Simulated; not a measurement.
# O6Cr2Na4Si2, a composed functional: a self-consistent calculation at fixed positions

Program: an electronic-structure code (development build), plane waves with its own PAW datasets. The cell is disordered. It was generated, and needn't be a real material.

## Input

Lengths are in Å, energies in eV and positions fractional. Keys for the starting density, mixing and convergence are left out.

```yaml
crystal:
  lattice:
    - [4.845122, -0.342548, -0.309593]
    - [-0.161996, 5.147478, -0.28202]
    - [-0.064471, 0.009784, 6.270026]
  atoms:
    - { symbol: O, position: [0.146846, 0.354831, 0.257612] }
    - { symbol: O, position: [0.68759, 0.615612, 0.707905] }
    - { symbol: O, position: [0.986116, 0.700993, 0.830148] }
    - { symbol: O, position: [0.611743, 0.750367, 0.974518] }
    - { symbol: Cr, position: [0.523158, 0.564473, 0.260425] }
    - { symbol: Cr, position: [0.984268, 0.470824, 0.538092] }
    - { symbol: O, position: [0.050036, 0.103488, 0.640603] }
    - { symbol: O, position: [0.810722, 0.920259, 0.7362] }
    - { symbol: Na, position: [0.414894, 0.105789, 0.053419] }
    - { symbol: Na, position: [0.028987, 0.748135, 0.200204] }
    - { symbol: Na, position: [0.393772, 0.878936, 0.571397] }
    - { symbol: Na, position: [0.917899, 0.299022, 0.927213] }
    - { symbol: Si, position: [0.773753, 0.089053, 0.363453] }
    - { symbol: Si, position: [0.346689, 0.510596, 0.806955] }
kpoints:
  mp_grid: { grid: [4, 4, 3], shift: [0.5, 0.5, 0.0] }
magnetization:
  spin_polarized: false
scf:
  occupations: { method: fermi_dirac }
  lower_state_search: "off"
hamiltonian:
  pseudopotentials: { kind: paw }
  xc: { exchange: rpw86, correlation: lyp }
total_charge: 2
basis:
  ecutwfc: 420
```

## Result

- Free energy: -17528.4523 eV per cell, -1252.0323 eV per atom (its zero depends on the PAW datasets)
- Energy extrapolated to zero smearing: -17528.2691 eV per cell
- Valence electrons: 106
- k-points at the start of the run: 24
- Spin: not polarised

Electrons near each atom are the smooth valence density's integral over a sphere (radii in Å: O 0.95, Cr 1.40, Na 1.40, Si 1.40). The spheres may overlap, only waves up to 11 Å⁻¹ are summed, and the values aren't ionic charges.

| Atom | Electrons |
|---|---|
| O 1 | 5.60 |
| O 2 | 5.76 |
| O 3 | 5.66 |
| O 4 | 5.64 |
| Cr 5 | 13.14 |
| Cr 6 | 13.73 |
| O 7 | 5.61 |
| O 8 | 5.62 |
| Na 9 | 8.60 |
| Na 10 | 8.69 |
| Na 11 | 8.78 |
| Na 12 | 8.75 |
| Si 13 | 3.18 |
| Si 14 | 3.89 |

Long-wave Fourier components of the smooth valence density, as its integral over the cell times exp(-iG·r), in electrons:

| h k l | d, Å | Re | Im |
|---|---|---|---|
| 0 0 1 | 6.242 | -1.17 | 3.02 |
| 0 1 0 | 5.123 | -13.7 | 11.3 |
| 1 0 0 | 4.828 | 10.0 | 4.64 |
| 0 1 -1 | 4.083 | 7.38 | -11.8 |
| 1 0 -1 | 3.975 | 3.17 | -8.47 |
| 0 1 1 | 3.848 | 3.73 | 7.36 |
| 1 -1 0 | 3.708 | -0.59 | 4.83 |
| 1 0 1 | 3.680 | -17.5 | 15.2 |
| 1 1 0 | 3.347 | -13.8 | -14.8 |
| 1 -1 -1 | 3.213 | 9.64 | -0.51 |
| 1 -1 1 | 3.164 | 3.47 | -10.1 |
| 0 0 2 | 3.121 | -5.36 | -11.2 |
| 1 1 -1 | 3.073 | -8.00 | 13.5 |
| 1 1 1 | 2.840 | 6.79 | 1.41 |

This state isn't known to be the ground state.
